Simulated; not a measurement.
# Au4Y2Si4, r2SCAN: a self-consistent calculation at fixed positions

Program: an electronic-structure code (development build), plane waves with its own PAW datasets. The cell is disordered. It was generated, and needn't be a real material.

## Input

Lengths are in Å, energies in eV and positions fractional. Keys for the starting density, mixing and convergence are left out.

```yaml
crystal:
  lattice:
    - [5.672433, 0.692903, -0.539977]
    - [0.360369, 5.315876, 0.461628]
    - [0.269819, 1.481883, 6.672451]
  atoms:
    - { symbol: Au, position: [0.083287, 0.883809, 0.98352] }
    - { symbol: Au, position: [0.530427, 0.899033, 0.668605] }
    - { symbol: Au, position: [0.544733, 0.424137, 0.478187] }
    - { symbol: Au, position: [0.315383, 0.92373, 0.309873] }
    - { symbol: "Y", position: [0.824347, 0.431283, 0.998436] }
    - { symbol: "Y", position: [0.057227, 0.336791, 0.476562] }
    - { symbol: Si, position: [0.315113, 0.408724, 0.118661] }
    - { symbol: Si, position: [0.43597, 0.254949, 0.841606] }
    - { symbol: Si, position: [0.124192, 0.711382, 0.681922] }
    - { symbol: Si, position: [0.67729, 0.912845, 0.112774] }
kpoints:
  mp_grid: { grid: [3, 4, 3], shift: [0.0, 0.5, 0.0] }
magnetization:
  spin_polarized: false
scf:
  occupations: { method: fermi_dirac }
  lower_state_search: "off"
hamiltonian:
  pseudopotentials: { kind: paw }
  xc: r2scan
basis:
  ecutwfc: 500
```

## Result

- Free energy: -62929.9669 eV per cell, -6292.9967 eV per atom (its zero depends on the PAW datasets)
- Energy extrapolated to zero smearing: -62929.8908 eV per cell
- Valence electrons: 114
- k-points at the start of the run: 18
- Spin: not polarised

Electrons near each atom are the smooth valence density's integral over a sphere (radii in Å: Au 1.40, Y 1.40, Si 1.40). The spheres may overlap, only waves up to 11 Å⁻¹ are summed, and the values aren't ionic charges.

| Atom | Electrons |
|---|---|
| Au 1 | 18.07 |
| Au 2 | 17.94 |
| Au 3 | 18.01 |
| Au 4 | 18.10 |
| Y 5 | 8.96 |
| Y 6 | 8.89 |
| Si 7 | 3.52 |
| Si 8 | 3.60 |
| Si 9 | 3.30 |
| Si 10 | 3.41 |

Long-wave Fourier components of the smooth valence density, as its integral over the cell times exp(-iG·r), in electrons:

| h k l | d, Å | Re | Im |
|---|---|---|---|
| 0 0 1 | 6.496 | -9.38 | -1.50 |
| 1 0 0 | 5.627 | -15.3 | -14.0 |
| 0 1 0 | 4.999 | 12.4 | 9.61 |
| 0 1 1 | 4.741 | 6.57 | 12.3 |
| 1 0 -1 | 4.447 | 42.5 | 5.48 |
| 1 1 0 | 4.164 | 8.75 | -19.5 |
| 1 0 1 | 4.083 | 17.1 | -2.61 |
| 1 1 1 | 3.868 | -0.51 | -2.13 |
| 0 1 -1 | 3.473 | 13.3 | 8.75 |
| 1 -1 -1 | 3.424 | 12.7 | -12.6 |
| 1 -1 0 | 3.420 | -10.4 | -17.6 |
| 0 0 2 | 3.248 | 18.8 | 3.14 |
| 1 1 -1 | 3.229 | 15.9 | 16.1 |
| 0 1 2 | 3.221 | -16.7 | -15.4 |

This state isn't known to be the ground state.
